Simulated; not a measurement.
# La3Zr, PBEsol: a self-consistent calculation at fixed positions

Program: an electronic-structure code (development build), plane waves with its own PAW datasets. The cell is disordered. It was generated, and needn't be a real material.

## Input

Lengths are in Å, energies in eV and positions fractional. Keys for the starting density, mixing and convergence are left out.

```yaml
crystal:
  lattice:
    - [4.476455, 1.048333, 0.372453]
    - [0.651161, 5.095766, -0.272082]
    - [1.331173, 0.238219, 5.951574]
  atoms:
    - { symbol: La, position: [0.937848, 0.176481, 0.846258] }
    - { symbol: La, position: [0.748793, 0.753425, 0.554961] }
    - { symbol: La, position: [0.238917, 0.110829, 0.282053] }
    - { symbol: Zr, position: [0.238192, 0.587716, 0.96401] }
kpoints:
  mp_grid: { grid: [5, 4, 3], shift: [0.5, 0.0, 0.0] }
magnetization:
  spin_polarized: false
scf:
  occupations: { method: fermi_dirac }
  lower_state_search: "off"
hamiltonian:
  pseudopotentials: { kind: paw }
  xc: pbesol
basis:
  ecutwfc: 420
```

## Result

- Free energy: -22610.3712 eV per cell, -5652.5928 eV per atom (its zero depends on the PAW datasets)
- Energy extrapolated to zero smearing: -22610.2678 eV per cell
- Valence electrons: 45
- k-points at the start of the run: 31
- Spin: not polarised

Electrons near each atom are the smooth valence density's integral over a sphere (radii in Å: La 1.40, Zr 1.40). The spheres may overlap, only waves up to 11 Å⁻¹ are summed, and the values aren't ionic charges.

| Atom | Electrons |
|---|---|
| La 1 | 8.50 |
| La 2 | 8.35 |
| La 3 | 8.39 |
| Zr 4 | 10.13 |

Long-wave Fourier components of the smooth valence density, as its integral over the cell times exp(-iG·r), in electrons:

| h k l | d, Å | Re | Im |
|---|---|---|---|
| 0 0 1 | 5.795 | 4.87 | 3.69 |
| 0 1 0 | 4.808 | 1.26 | 0.79 |
| 1 0 0 | 4.114 | 6.67 | -5.64 |
| 1 0 1 | 3.997 | -4.24 | -6.45 |
| 0 1 -1 | 3.893 | -3.62 | -0.15 |
| 1 1 0 | 3.881 | -1.23 | -1.59 |
| 1 1 1 | 3.605 | 8.20 | 10.2 |
| 0 1 1 | 3.533 | -7.39 | -6.42 |
| 1 0 -1 | 2.947 | 7.40 | -10.3 |
| 1 1 -1 | 2.944 | 10.2 | 0.17 |
| 0 0 2 | 2.898 | 3.21 | 4.97 |
| 1 0 2 | 2.821 | 3.69 | 3.87 |
| 1 -1 1 | 2.724 | -12.4 | 4.69 |
| 1 -1 0 | 2.689 | 2.79 | 5.02 |

This state isn't known to be the ground state.
